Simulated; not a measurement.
# Ba2IYO6, PBE: a self-consistent calculation at fixed positions

Program: an electronic-structure code (development build), plane waves with its own PAW datasets. The cell is a known structure type with other elements put in, at an estimated volume. It was generated, and needn't be a real material.

## Input

Lengths are in Å, energies in eV and positions fractional. Keys for the starting density, mixing and convergence are left out.

```yaml
crystal:
  lattice:
    - [0.0, 4.362341, 4.362341]
    - [4.362341, 0.0, 4.362341]
    - [4.362341, 4.362341, 0.0]
  atoms:
    - { symbol: Ba, position: [0.25, 0.25, 0.25] }
    - { symbol: Ba, position: [0.75, 0.75, 0.75] }
    - { symbol: I, position: [0.0, 0.0, 0.0] }
    - { symbol: "Y", position: [0.5, 0.5, 0.5] }
    - { symbol: O, position: [0.754, 0.246, 0.246] }
    - { symbol: O, position: [0.246, 0.754, 0.246] }
    - { symbol: O, position: [0.246, 0.754, 0.754] }
    - { symbol: O, position: [0.754, 0.246, 0.754] }
    - { symbol: O, position: [0.246, 0.246, 0.754] }
    - { symbol: O, position: [0.754, 0.754, 0.246] }
kpoints:
  mp_grid: { grid: [4, 4, 4], shift: [0.0, 0.0, 0.0] }
magnetization:
  spin_polarized: false
scf:
  occupations: { method: fermi_dirac }
  lower_state_search: "off"
hamiltonian:
  pseudopotentials: { kind: paw }
  xc: pbe
basis:
  ecutwfc: 420
```

## Result

- Free energy: -26672.0880 eV per cell, -2667.2088 eV per atom (its zero depends on the PAW datasets)
- Energy extrapolated to zero smearing: -26672.0880 eV per cell
- Valence electrons: 84
- k-points at the start of the run: 8
- Spin: not polarised

Electrons near each atom are the smooth valence density's integral over a sphere (radii in Å: Ba 1.40, I 1.40, Y 1.40, O 0.95). The spheres may overlap, only waves up to 11 Å⁻¹ are summed, and the values aren't ionic charges.

| Atom | Electrons |
|---|---|
| Ba 1 | 7.30 |
| Ba 2 | 7.30 |
| I 3 | 15.06 |
| Y 4 | 9.19 |
| O 5 | 5.63 |
| O 6 | 5.63 |
| O 7 | 5.63 |
| O 8 | 5.63 |
| O 9 | 5.63 |
| O 10 | 5.63 |

Long-wave Fourier components of the smooth valence density, as its integral over the cell times exp(-iG·r), in electrons:

| h k l | d, Å | Re | Im |
|---|---|---|---|
| 0 0 1 | 5.037 | 6.22 | 0.00 |
| 0 1 0 | 5.037 | 6.22 | 0.00 |
| 1 0 0 | 5.037 | 6.22 | 0.00 |
| 1 1 1 | 5.037 | 6.22 | 0.00 |
| 0 1 1 | 4.362 | 19.3 | 0.00 |
| 1 0 1 | 4.362 | 19.3 | 0.00 |
| 1 1 0 | 4.362 | 19.3 | 0.00 |
| 0 1 -1 | 3.085 | 13.4 | 0.00 |
| 1 0 -1 | 3.085 | 13.4 | 0.00 |
| 1 1 2 | 3.085 | 13.4 | 0.00 |
| 1 2 1 | 3.085 | 13.4 | 0.00 |
| 1 -1 0 | 3.085 | 13.4 | 0.00 |
| 2 1 1 | 3.085 | 13.4 | 0.00 |
| 0 1 2 | 2.631 | 4.07 | 0.00 |

This state isn't known to be the ground state.
